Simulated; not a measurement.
# Cl12H4, PBE: a self-consistent calculation at fixed positions

Program: an electronic-structure code (development build), plane waves with its own PAW datasets. The cell is a known structure type with other elements put in, then strained and with its atoms displaced. It was generated, and needn't be a real material.

## Input

Lengths are in Å, energies in eV and positions fractional. Keys for the starting density, mixing and convergence are left out.

```yaml
crystal:
  lattice:
    - [6.018115, -0.02143, 0.020817]
    - [3.027734, -5.209388, 0.048663]
    - [0.016599, 0.084559, -11.688101]
  atoms:
    - { symbol: Cl, position: [0.192583, 0.329646, 0.638734] }
    - { symbol: Cl, position: [0.44457, 0.369954, 0.873114] }
    - { symbol: Cl, position: [0.844583, 0.642215, 0.370351] }
    - { symbol: Cl, position: [0.494575, 0.648011, 0.119394] }
    - { symbol: Cl, position: [0.234291, 0.978224, 0.862589] }
    - { symbol: Cl, position: [0.796428, 0.002721, 0.643065] }
    - { symbol: Cl, position: [0.833575, 0.020153, 0.136954] }
    - { symbol: Cl, position: [0.204835, 0.980008, 0.36611] }
    - { symbol: Cl, position: [0.515787, 0.670023, 0.619599] }
    - { symbol: Cl, position: [0.798965, 0.731131, 0.869284] }
    - { symbol: Cl, position: [0.560898, 0.283134, 0.357695] }
    - { symbol: Cl, position: [0.200651, 0.307531, 0.138472] }
    - { symbol: H, position: [0.534811, 0.007764, 0.75238] }
    - { symbol: H, position: [0.491699, 0.008069, 0.260401] }
    - { symbol: H, position: [0.193075, 0.670419, 0.752217] }
    - { symbol: H, position: [0.816932, 0.34551, 0.264617] }
kpoints:
  mp_grid: { grid: [4, 4, 2], shift: [0.0, 0.0, 0.0] }
magnetization:
  spin_polarized: false
scf:
  occupations: { method: fermi_dirac }
  lower_state_search: "off"
hamiltonian:
  pseudopotentials: { kind: paw }
  xc: pbe
basis:
  ecutwfc: 420
```

## Result

- Free energy: -13004.6041 eV per cell, -812.7878 eV per atom (its zero depends on the PAW datasets)
- Energy extrapolated to zero smearing: -13004.0695 eV per cell
- Valence electrons: 88
- k-points at the start of the run: 20
- Spin: not polarised

Electrons near each atom are the smooth valence density's integral over a sphere (radii in Å: Cl 1.28, H 0.66). The spheres may overlap, only waves up to 11 Å⁻¹ are summed, and the values aren't ionic charges.

| Atom | Electrons |
|---|---|
| Cl 1 | 5.89 |
| Cl 2 | 5.90 |
| Cl 3 | 5.89 |
| Cl 4 | 5.87 |
| Cl 5 | 5.89 |
| Cl 6 | 5.91 |
| Cl 7 | 5.88 |
| Cl 8 | 5.89 |
| Cl 9 | 5.88 |
| Cl 10 | 5.90 |
| Cl 11 | 5.92 |
| Cl 12 | 5.88 |
| H 13 | 0.35 |
| H 14 | 0.33 |
| H 15 | 0.32 |
| H 16 | 0.34 |

Long-wave Fourier components of the smooth valence density, as its integral over the cell times exp(-iG·r), in electrons:

| h k l | d, Å | Re | Im |
|---|---|---|---|
| 0 0 1 | 11.687 | 0.42 | -0.13 |
| 0 0 2 | 5.844 | -10.0 | 0.40 |
| 1 1 0 | 5.225 | -3.09 | 1.20 |
| 0 1 0 | 5.198 | 2.96 | 0.24 |
| 1 0 0 | 5.192 | -7.31 | -0.67 |
| 1 1 -1 | 4.786 | 3.74 | 4.68 |
| 0 1 -1 | 4.776 | 4.22 | 0.10 |
| 1 0 1 | 4.755 | 1.15 | -4.93 |
| 1 1 1 | 4.754 | -1.60 | -1.82 |
| 1 0 -1 | 4.735 | -3.86 | -0.81 |
| 0 1 1 | 4.724 | -4.16 | 0.88 |
| 1 1 -2 | 3.912 | 0.03 | -0.46 |
| 0 1 -2 | 3.912 | -0.02 | 1.13 |
| 0 0 3 | 3.896 | 1.09 | 0.20 |

This state isn't known to be the ground state.
